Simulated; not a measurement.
# CsAlIn2O8, PBE: a self-consistent calculation at fixed positions

Program: an electronic-structure code (development build), plane waves with its own PAW datasets. The cell is a known structure type with other elements put in, then strained and with its atoms displaced. It was generated, and needn't be a real material.

## Input

Lengths are in Å, energies in eV and positions fractional. Keys for the starting density, mixing and convergence are left out.

```yaml
crystal:
  lattice:
    - [5.741732, 0.043919, 0.057897]
    - [-2.832832, 5.210406, -0.109669]
    - [0.083827, -0.134951, 8.351963]
  atoms:
    - { symbol: Cs, position: [0.00124, 0.997726, 0.996252] }
    - { symbol: Al, position: [0.999612, 0.002384, 0.502932] }
    - { symbol: In, position: [0.343616, 0.676632, 0.704685] }
    - { symbol: In, position: [0.667706, 0.330541, 0.297002] }
    - { symbol: O, position: [0.338287, 0.67296, 0.920352] }
    - { symbol: O, position: [0.666971, 0.335037, 0.077461] }
    - { symbol: O, position: [0.155585, 0.315814, 0.637321] }
    - { symbol: O, position: [0.681512, 0.842088, 0.640558] }
    - { symbol: O, position: [0.159912, 0.838167, 0.633785] }
    - { symbol: O, position: [0.314374, 0.162252, 0.36552] }
    - { symbol: O, position: [0.833098, 0.680045, 0.360206] }
    - { symbol: O, position: [0.837218, 0.155977, 0.36712] }
kpoints:
  mp_grid: { grid: [4, 4, 2], shift: [0.5, 0.0, 0.0] }
magnetization:
  spin_polarized: false
scf:
  occupations: { method: fermi_dirac }
  lower_state_search: "off"
hamiltonian:
  pseudopotentials: { kind: paw }
  xc: pbe
basis:
  ecutwfc: 420
```

## Result

- Free energy: -21927.4768 eV per cell, -1827.2897 eV per atom (its zero depends on the PAW datasets)
- Energy extrapolated to zero smearing: -21927.0609 eV per cell
- Valence electrons: 86
- k-points at the start of the run: 16
- Spin: not polarised

Electrons near each atom are the smooth valence density's integral over a sphere (radii in Å: Cs 1.40, Al 1.40, In 1.40, O 0.95). The spheres may overlap, only waves up to 11 Å⁻¹ are summed, and the values aren't ionic charges.

| Atom | Electrons |
|---|---|
| Cs 1 | 6.67 |
| Al 2 | 2.89 |
| In 3 | 12.96 |
| In 4 | 12.82 |
| O 5 | 5.52 |
| O 6 | 5.49 |
| O 7 | 5.54 |
| O 8 | 5.65 |
| O 9 | 5.60 |
| O 10 | 5.58 |
| O 11 | 5.55 |
| O 12 | 5.61 |

Long-wave Fourier components of the smooth valence density, as its integral over the cell times exp(-iG·r), in electrons:

| h k l | d, Å | Re | Im |
|---|---|---|---|
| 0 0 1 | 8.348 | -14.0 | 0.44 |
| 0 1 0 | 5.230 | -0.13 | 0.40 |
| 1 0 0 | 5.065 | -1.84 | 0.64 |
| 1 -1 0 | 5.000 | -1.12 | 0.33 |
| 0 1 -1 | 4.497 | 24.2 | -0.33 |
| 0 1 1 | 4.370 | -29.3 | 1.17 |
| 1 -1 1 | 4.353 | -28.8 | -0.42 |
| 1 0 1 | 4.336 | 23.4 | -0.46 |
| 1 0 -1 | 4.325 | -28.4 | 0.31 |
| 1 -1 -1 | 4.228 | 23.5 | -0.21 |
| 0 0 2 | 4.174 | -8.28 | 0.47 |
| 0 1 -2 | 3.314 | -1.09 | -0.68 |
| 1 -1 2 | 3.257 | 14.6 | -0.18 |
| 1 0 2 | 3.225 | -0.45 | -0.58 |

This state isn't known to be the ground state.
